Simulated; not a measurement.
# Si2Pt2Gd, PBE: a self-consistent calculation at fixed positions

Program: an electronic-structure code (development build), plane waves with its own PAW datasets. The cell is a slab in vacuum. It was generated, and needn't be a real material.

## Input

Lengths are in Å, energies in eV and positions fractional. Keys for the starting density, mixing and convergence are left out.

```yaml
crystal:
  lattice:
    - [5.73681, 0.0, 0.0]
    - [1.299877, -3.555628, 0.0]
    - [0.0, 0.0, 20.22096906]
  atoms:
    - { symbol: Si, position: [0.253276, 0.349884, 0.42035572] }
    - { symbol: Si, position: [0.805502, 0.654063, 0.46984779] }
    - { symbol: Pt, position: [0.620124, 0.223089, 0.4857753] }
    - { symbol: Pt, position: [0.762421, 0.601111, 0.57964428] }
    - { symbol: Gd, position: [0.20828, 0.946693, 0.53543165] }
kpoints:
  mp_grid: { grid: [4, 5, 1], shift: [0.5, 0.5, 0.0] }
magnetization:
  spin_polarized: false
scf:
  occupations: { method: fermi_dirac }
  lower_state_search: "off"
hamiltonian:
  pseudopotentials: { kind: paw }
  xc: pbe
efield:
  axis: 3
  dipole_correction: true
basis:
  ecutwfc: 420
```

## Result

- Free energy: -35642.1590 eV per cell, -7128.4318 eV per atom (its zero depends on the PAW datasets)
- Energy extrapolated to zero smearing: -35641.7069 eV per cell
- Valence electrons: 62
- k-points at the start of the run: 10
- Spin: not polarised

Electrons near each atom are the smooth valence density's integral over a sphere (radii in Å: Si 1.40, Pt 1.40, Gd 1.40). The spheres may overlap, only waves up to 11 Å⁻¹ are summed, and the values aren't ionic charges.

| Atom | Electrons |
|---|---|
| Si 1 | 3.12 |
| Si 2 | 4.43 |
| Pt 3 | 17.49 |
| Pt 4 | 17.01 |
| Gd 5 | 15.87 |

Long-wave Fourier components of the smooth valence density, as its integral over the cell times exp(-iG·r), in electrons:

| h k l | d, Å | Re | Im |
|---|---|---|---|
| 0 0 1 | 20.221 | -57.8 | 8.23 |
| 0 0 2 | 10.111 | 46.7 | -14.3 |
| 0 0 3 | 6.740 | -32.0 | 16.8 |
| 1 0 0 | 5.388 | -5.19 | 11.4 |
| 1 0 1 | 5.206 | 1.29 | -7.73 |
| 1 0 -1 | 5.206 | 9.43 | -12.2 |
| 0 0 4 | 5.055 | 17.8 | -15.5 |
| 1 0 2 | 4.755 | 0.15 | 2.09 |
| 1 0 -2 | 4.755 | -11.7 | 10.4 |
| 1 0 3 | 4.209 | 1.85 | 4.08 |
| 1 0 -3 | 4.209 | 10.7 | -6.98 |
| 0 0 5 | 4.044 | -6.83 | 11.2 |
| 1 0 4 | 3.687 | -6.80 | -9.14 |
| 1 0 -4 | 3.687 | -6.52 | 3.44 |

This state isn't known to be the ground state.
